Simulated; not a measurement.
# Yb2Cl2O4H4, a composed functional: a self-consistent calculation at fixed positions

Program: an electronic-structure code (development build), plane waves with its own PAW datasets. The cell matches entry 4315698 of the Crystallography Open Database, at 0.999 times its volume per atom.

## Input

Lengths are in Å, energies in eV and positions fractional. Keys for the starting density, mixing and convergence are left out.

```yaml
crystal:
  lattice:
    - [6.171416, 0.0, 0.0]
    - [0.0, 3.524895, 0.0]
    - [-1.735785, 0.0, 6.304742]
  atoms:
    - { symbol: Yb, position: [0.28036, 0.25, 0.10779] }
    - { symbol: Yb, position: [0.71964, 0.75, 0.89221] }
    - { symbol: Cl, position: [0.2279, 0.75, 0.4242] }
    - { symbol: Cl, position: [0.7721, 0.25, 0.5758] }
    - { symbol: O, position: [0.1049, 0.75, 0.9072] }
    - { symbol: O, position: [0.8951, 0.25, 0.0928] }
    - { symbol: H, position: [0.13, 0.75, 0.7655] }
    - { symbol: H, position: [0.87, 0.25, 0.2345] }
    - { symbol: O, position: [0.5411, 0.75, 0.1587] }
    - { symbol: O, position: [0.4589, 0.25, 0.8413] }
    - { symbol: H, position: [0.6459, 0.75, 0.3005] }
    - { symbol: H, position: [0.3541, 0.25, 0.6995] }
kpoints:
  mp_grid: { grid: [3, 5, 3], shift: [0.0, 0.0, 0.0] }
magnetization:
  spin_polarized: false
scf:
  occupations: { method: fermi_dirac, width: 0.0208 }
  lower_state_search: "off"
hamiltonian:
  pseudopotentials: { kind: paw }
  xc: { exchange: { rpw86: 0.65, rpbe: 0.35 }, correlation: vwn5 }
basis:
  ecutwfc: 420
```

## Result

- Free energy: -32468.5760 eV per cell, -2705.7147 eV per atom (its zero depends on the PAW datasets)
- Energy extrapolated to zero smearing: -32468.5516 eV per cell
- Valence electrons: 90
- k-points at the start of the run: 15
- Spin: not polarised

Electrons near each atom are the smooth valence density's integral over a sphere (radii in Å: Yb 1.40, Cl 1.28, O 0.95, H 0.66). The spheres may overlap, only waves up to 11 Å⁻¹ are summed, and the values aren't ionic charges.

| Atom | Electrons |
|---|---|
| Yb 1 | 22.03 |
| Yb 2 | 22.03 |
| Cl 3 | 6.30 |
| Cl 4 | 6.30 |
| O 5 | 5.93 |
| O 6 | 5.93 |
| H 7 | 1.03 |
| H 8 | 1.03 |
| O 9 | 5.91 |
| O 10 | 5.91 |
| H 11 | 1.03 |
| H 12 | 1.03 |

Long-wave Fourier components of the smooth valence density, as its integral over the cell times exp(-iG·r), in electrons:

| h k l | d, Å | Re | Im |
|---|---|---|---|
| 0 0 1 | 6.305 | 38.0 | 0.00 |
| 1 0 0 | 5.950 | -8.23 | 0.00 |
| 1 0 -1 | 5.047 | 16.3 | 0.00 |
| 1 0 1 | 3.847 | -24.5 | 0.00 |
| 1 0 -2 | 3.153 | 24.6 | 0.00 |
| 0 0 2 | 3.152 | 9.62 | 0.00 |
| 0 1 1 | 3.077 | -14.7 | 0.00 |
| 0 1 -1 | 3.077 | 14.7 | 0.00 |
| 1 1 0 | 3.033 | -21.9 | 0.00 |
| 1 -1 0 | 3.033 | 21.9 | 0.00 |
| 2 0 -1 | 3.017 | -19.2 | 0.00 |
| 2 0 0 | 2.975 | -27.1 | 0.00 |
| 1 1 -1 | 2.890 | -18.6 | 0.00 |
| 1 -1 -1 | 2.890 | 18.6 | 0.00 |

This state isn't known to be the ground state.
